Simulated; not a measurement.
# Ni2Br4, revPBE: a self-consistent calculation at fixed positions

Program: an electronic-structure code (development build), plane waves with its own PAW datasets. The cell is a known structure type with other elements put in, at an estimated volume. It was generated, and needn't be a real material.

## Input

Lengths are in Å, energies in eV and positions fractional. Keys for the starting density, mixing and convergence are left out.

```yaml
crystal:
  lattice:
    - [3.8861146, 0.0, 0.0]
    - [-1.9430573, 3.36547401, 0.0]
    - [0.0, -4.48729192, 12.27896179]
  atoms:
    - { symbol: Ni, position: [0.0, 0.0, 0.0], spin: 2, spin_axis: [1.0, 0.0, 0.0] }
    - { symbol: Ni, position: [0.0, 0.0, 0.5], spin: 2, spin_axis: [-0.5, 0.86602, 0.0] }
    - { symbol: Br, position: [0.25, 0.5, 0.375] }
    - { symbol: Br, position: [0.25, 0.5, 0.875] }
    - { symbol: Br, position: [0.75, 0.5, 0.125] }
    - { symbol: Br, position: [0.75, 0.5, 0.625] }
kpoints:
  mp_grid: { grid: [5, 6, 2], shift: [0.0, 0.0, 0.5] }
magnetization:
  noncollinear: true
  spin_orbit: false
scf:
  occupations: { method: fermi_dirac }
hamiltonian:
  pseudopotentials: { kind: paw }
  xc: revpbe
basis:
  ecutwfc: 420
```

## Result

- Free energy: -22839.0789 eV per cell, -3806.5132 eV per atom (its zero depends on the PAW datasets)
- Energy extrapolated to zero smearing: -22839.0759 eV per cell
- Valence electrons: 64
- k-points at the start of the run: 30
- Spin: spinor wavefunctions
- Total spin moment of the cell: about (0.0, 0.0, 0.0) μB

Electrons near each atom are the smooth valence density's integral over a sphere (radii in Å: Ni 1.38, Br 1.40). The spheres may overlap, only waves up to 11 Å⁻¹ are summed, and the values aren't ionic charges. The spin moments are the program's own, under a smooth weight round each atom that overlaps its neighbours', so an atom can show some of a neighbour's spin and they needn't add up to the total.

| Atom | Electrons | Spin moment (x, y, z), μB |
|---|---|---|
| Ni 1 | 16.89 | 1.22, -0.70, 0.00 |
| Ni 2 | 16.89 | -1.21, 0.71, 0.00 |
| Br 3 | 6.01 | -0.15, 0.09, 0.00 |
| Br 4 | 6.01 | 0.15, -0.09, 0.00 |
| Br 5 | 6.01 | 0.15, -0.09, 0.00 |
| Br 6 | 6.01 | -0.15, 0.09, 0.00 |

Long-wave Fourier components of the smooth valence density, as its integral over the cell times exp(-iG·r), in electrons:

| h k l | d, Å | Re | Im |
|---|---|---|---|
| 0 0 2 | 6.139 | 33.1 | 0.00 |
| 0 1 -2 | 3.311 | 28.1 | 0.00 |
| 1 0 0 | 3.311 | 28.1 | 0.00 |
| 1 -1 0 | 3.311 | 28.1 | 0.00 |
| 0 1 0 | 3.161 | 15.1 | 0.00 |
| 1 0 -2 | 3.161 | 15.1 | 0.00 |
| 1 -1 2 | 3.161 | 15.1 | 0.00 |
| 0 0 4 | 3.070 | 15.4 | 0.00 |
| 0 1 -4 | 2.717 | 34.8 | 0.00 |
| 1 0 2 | 2.717 | 34.8 | 0.00 |
| 1 -1 -2 | 2.717 | 34.8 | 0.00 |
| 1 0 -4 | 2.485 | 24.3 | 0.00 |
| 1 -1 4 | 2.485 | 24.3 | 0.00 |
| 0 1 2 | 2.485 | 24.3 | 0.00 |

This state isn't known to be the ground state.
